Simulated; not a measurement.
# BiSi, HSE06: a self-consistent calculation at fixed positions

Program: an electronic-structure code (development build), plane waves with its own PAW datasets. The cell is a known structure type with other elements put in, at an estimated volume. It was generated, and needn't be a real material.

## Input

Lengths are in Å, energies in eV and positions fractional. Keys for the starting density, mixing and convergence are left out.

```yaml
crystal:
  lattice:
    - [0.0, 2.923691, 2.923691]
    - [2.923691, 0.0, 2.923691]
    - [2.923691, 2.923691, 0.0]
  atoms:
    - { symbol: Bi, position: [0.0, 0.0, 0.0] }
    - { symbol: Si, position: [0.5, 0.5, 0.5] }
kpoints:
  mp_grid: { grid: [3, 3, 3], shift: [0, 0, 0] }
magnetization:
  spin_polarized: false
scf:
  occupations: { method: fermi_dirac, width: 0.128 }
hamiltonian:
  pseudopotentials: { kind: paw }
  xc: hse06
basis:
  ecutwfc: 420
```

## Result

The hybrid ran on the mesh above. Its free energy and density were then corrected to a 5×5×5 mesh, by adding the change that a PBE run showed between the two meshes.

- Free energy: -13035.5692 eV per cell, -6517.7846 eV per atom (its zero depends on the PAW datasets)
- Valence electrons: 19
- k-points at the start of the run: 4
- Spin: not polarised

Electrons near each atom are the smooth valence density's integral over a sphere (radii in Å: Bi 1.40, Si 1.40). The spheres may overlap, only waves up to 11 Å⁻¹ are summed, and the values aren't ionic charges.

| Atom | Electrons |
|---|---|
| Bi 1 | 12.83 |
| Si 2 | 3.03 |

Long-wave Fourier components of the smooth valence density, as its integral over the cell times exp(-iG·r), in electrons:

| h k l | d, Å | Re | Im |
|---|---|---|---|
| 0 0 1 | 3.376 | 7.47 | 0.00 |
| 0 1 0 | 3.376 | 7.47 | 0.00 |
| 1 0 0 | 3.376 | 7.47 | 0.00 |
| 1 1 1 | 3.376 | 7.47 | 0.00 |
| 0 1 1 | 2.924 | 8.57 | 0.00 |
| 1 0 1 | 2.924 | 8.57 | 0.00 |
| 1 1 0 | 2.924 | 8.57 | 0.00 |
| 1 2 1 | 2.067 | 4.69 | 0.00 |
| 2 1 1 | 2.067 | 4.69 | 0.00 |
| 0 1 -1 | 2.067 | 4.69 | 0.00 |
| 1 0 -1 | 2.067 | 4.69 | 0.00 |
| 1 1 2 | 2.067 | 4.69 | 0.00 |
| 1 -1 0 | 2.067 | 4.69 | 0.00 |
| 1 1 -1 | 1.763 | 3.50 | 0.00 |

This state isn't known to be the ground state.
